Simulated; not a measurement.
# Sm3Li3La3, PBE: a self-consistent calculation at fixed positions

Program: an electronic-structure code (development build), plane waves with its own PAW datasets. The cell is a known structure type with other elements put in, at an estimated volume. It was generated, and needn't be a real material.

## Input

Lengths are in Å, energies in eV and positions fractional. Keys for the starting density, mixing and convergence are left out.

```yaml
crystal:
  lattice:
    - [2.5659182, 4.44429716, 0.0]
    - [-2.5659182, 4.44429716, 0.0]
    - [0.0, 0.0, 11.3958478]
  atoms:
    - { symbol: Sm, position: [0.0, 0.0, 0.3334], spin: 5.0 }
    - { symbol: Sm, position: [0.0, 0.0, 0.6666], spin: 5.0 }
    - { symbol: Sm, position: [0.0, 0.0, 0.0], spin: 5.0 }
    - { symbol: Li, position: [0.3333, 0.3334, 0.196], spin: 0.0 }
    - { symbol: Li, position: [0.3334, 0.3333, 0.804], spin: 0.0 }
    - { symbol: Li, position: [0.6667, 0.6666, 0.5], spin: 0.0 }
    - { symbol: La, position: [0.6667, 0.6666, 0.1544], spin: 0.0 }
    - { symbol: La, position: [0.6666, 0.6667, 0.8456], spin: 0.0 }
    - { symbol: La, position: [0.3333, 0.3334, 0.5], spin: 0.0 }
kpoints:
  mp_grid: { grid: [4, 4, 2], shift: [0.0, 0.0, 0.5] }
magnetization:
  spin_polarized: true
scf:
  occupations: { method: fermi_dirac }
hamiltonian:
  pseudopotentials: { kind: paw }
  xc: pbe
basis:
  ecutwfc: 420
```

## Result

- Free energy: -44095.9934 eV per cell, -4899.5548 eV per atom (its zero depends on the PAW datasets)
- Energy extrapolated to zero smearing: -44095.5351 eV per cell
- Valence electrons: 90
- k-points at the start of the run: 16
- Spin: collinear
- Total spin moment of the cell: about 19.8 μB

Electrons near each atom are the smooth valence density's integral over a sphere (radii in Å: Sm 1.40, Li 1.40, La 1.40). The spheres may overlap, only waves up to 11 Å⁻¹ are summed, and the values aren't ionic charges. The spin moments are the program's own, from other spheres that don't overlap.

| Atom | Electrons | Spin moment, μB |
|---|---|---|
| Sm 1 | 13.78 | 5.79 |
| Sm 2 | 13.78 | 5.79 |
| Sm 3 | 13.82 | 5.86 |
| Li 4 | 2.75 | 0.04 |
| Li 5 | 2.75 | 0.04 |
| Li 6 | 2.75 | 0.03 |
| La 7 | 8.32 | 0.18 |
| La 8 | 8.32 | 0.18 |
| La 9 | 8.30 | 0.14 |

Long-wave Fourier components of the smooth valence density, as its integral over the cell times exp(-iG·r), in electrons:

| h k l | d, Å | Re | Im |
|---|---|---|---|
| 0 0 1 | 11.396 | 0.35 | 0.00 |
| 0 0 2 | 5.698 | 0.83 | 0.00 |
| 1 0 0 | 4.444 | 21.6 | 3.72 |
| 0 1 0 | 4.444 | 21.6 | 3.72 |
| 1 1 0 | 4.444 | 21.6 | -3.72 |
| 1 0 1 | 4.141 | -0.04 | 8.06 |
| 1 0 -1 | 4.141 | -0.04 | 8.07 |
| 0 1 1 | 4.141 | -0.04 | 8.06 |
| 0 1 -1 | 4.141 | -0.04 | 8.06 |
| 1 1 1 | 4.141 | -0.04 | -8.06 |
| 1 1 -1 | 4.141 | -0.04 | -8.06 |
| 0 0 3 | 3.799 | 9.54 | 0.00 |
| 1 0 2 | 3.504 | -0.10 | -2.98 |
| 1 0 -2 | 3.504 | -0.10 | -2.98 |

This state isn't known to be the ground state. An open f shell has many self-consistent states, and a run often ends in a higher one.
